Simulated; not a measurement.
# Cs2YCl6Na, r2SCAN: a self-consistent calculation at fixed positions

Program: an electronic-structure code (development build), plane waves with its own PAW datasets. The cell is strained, with displaced atoms. It was generated, and needn't be a real material.

## Input

Lengths are in Å, energies in eV and positions fractional. Keys for the starting density, mixing and convergence are left out.

```yaml
crystal:
  lattice:
    - [0.148563, 5.065365, 5.079402]
    - [5.634642, -0.317527, 5.545493]
    - [5.325249, 5.222063, -0.008135]
  atoms:
    - { symbol: Cs, position: [0.230342, 0.248646, 0.269691] }
    - { symbol: Cs, position: [0.74007, 0.758087, 0.718487] }
    - { symbol: "Y", position: [0.996043, 0.023699, 0.005582] }
    - { symbol: Cl, position: [0.71243, 0.235198, 0.271419] }
    - { symbol: Cl, position: [0.252417, 0.76025, 0.245735] }
    - { symbol: Cl, position: [0.186987, 0.769014, 0.755616] }
    - { symbol: Cl, position: [0.755921, 0.236378, 0.743538] }
    - { symbol: Cl, position: [0.24544, 0.257007, 0.745939] }
    - { symbol: Cl, position: [0.758674, 0.723542, 0.257909] }
    - { symbol: Na, position: [0.514186, 0.521083, 0.502085] }
kpoints:
  mp_grid: { grid: [3, 3, 3], shift: [0.5, 0.0, 0.5] }
magnetization:
  spin_polarized: false
scf:
  occupations: { method: gaussian, width: 0.0946 }
  lower_state_search: "off"
hamiltonian:
  pseudopotentials: { kind: paw }
  xc: r2scan
basis:
  ecutwfc: 500
```

## Result

- Free energy: -23245.3072 eV per cell, -2324.5307 eV per atom (its zero depends on the PAW datasets)
- Energy extrapolated to zero smearing: -23245.3072 eV per cell
- Valence electrons: 80
- k-points at the start of the run: 14
- Spin: not polarised

Electrons near each atom are the smooth valence density's integral over a sphere (radii in Å: Cs 1.40, Y 1.40, Cl 1.28, Na 1.40). The spheres may overlap, only waves up to 11 Å⁻¹ are summed, and the values aren't ionic charges.

| Atom | Electrons |
|---|---|
| Cs 1 | 6.68 |
| Cs 2 | 6.68 |
| Y 3 | 8.74 |
| Cl 4 | 6.27 |
| Cl 5 | 6.26 |
| Cl 6 | 6.25 |
| Cl 7 | 6.27 |
| Cl 8 | 6.26 |
| Cl 9 | 6.27 |
| Na 10 | 8.41 |

Long-wave Fourier components of the smooth valence density, as the integral over the cell of the density times exp(-iG·r), in electrons:

| h k l | d, Å | Re | Im |
|---|---|---|---|
| 0 1 0 | 6.587 | 2.01 | -0.22 |
| 0 0 1 | 6.105 | -2.72 | -0.22 |
| 1 1 1 | 6.083 | 0.49 | 0.70 |
| 1 0 0 | 5.862 | 2.42 | 1.27 |
| 0 1 1 | 5.389 | 15.2 | -0.62 |
| 1 1 0 | 5.287 | 14.5 | -0.94 |
| 1 0 1 | 5.285 | 15.0 | -0.20 |
| 1 2 1 | 3.942 | 12.8 | -6.52 |
| 0 1 -1 | 3.913 | 13.1 | -2.00 |
| 1 -1 0 | 3.820 | 13.6 | -0.86 |
| 1 1 2 | 3.728 | 12.3 | -3.31 |
| 1 0 -1 | 3.626 | 13.1 | -3.76 |
| 2 1 1 | 3.585 | 10.7 | 2.80 |
| 0 2 1 | 3.369 | -1.91 | 0.06 |

This state isn't known to be the ground state.
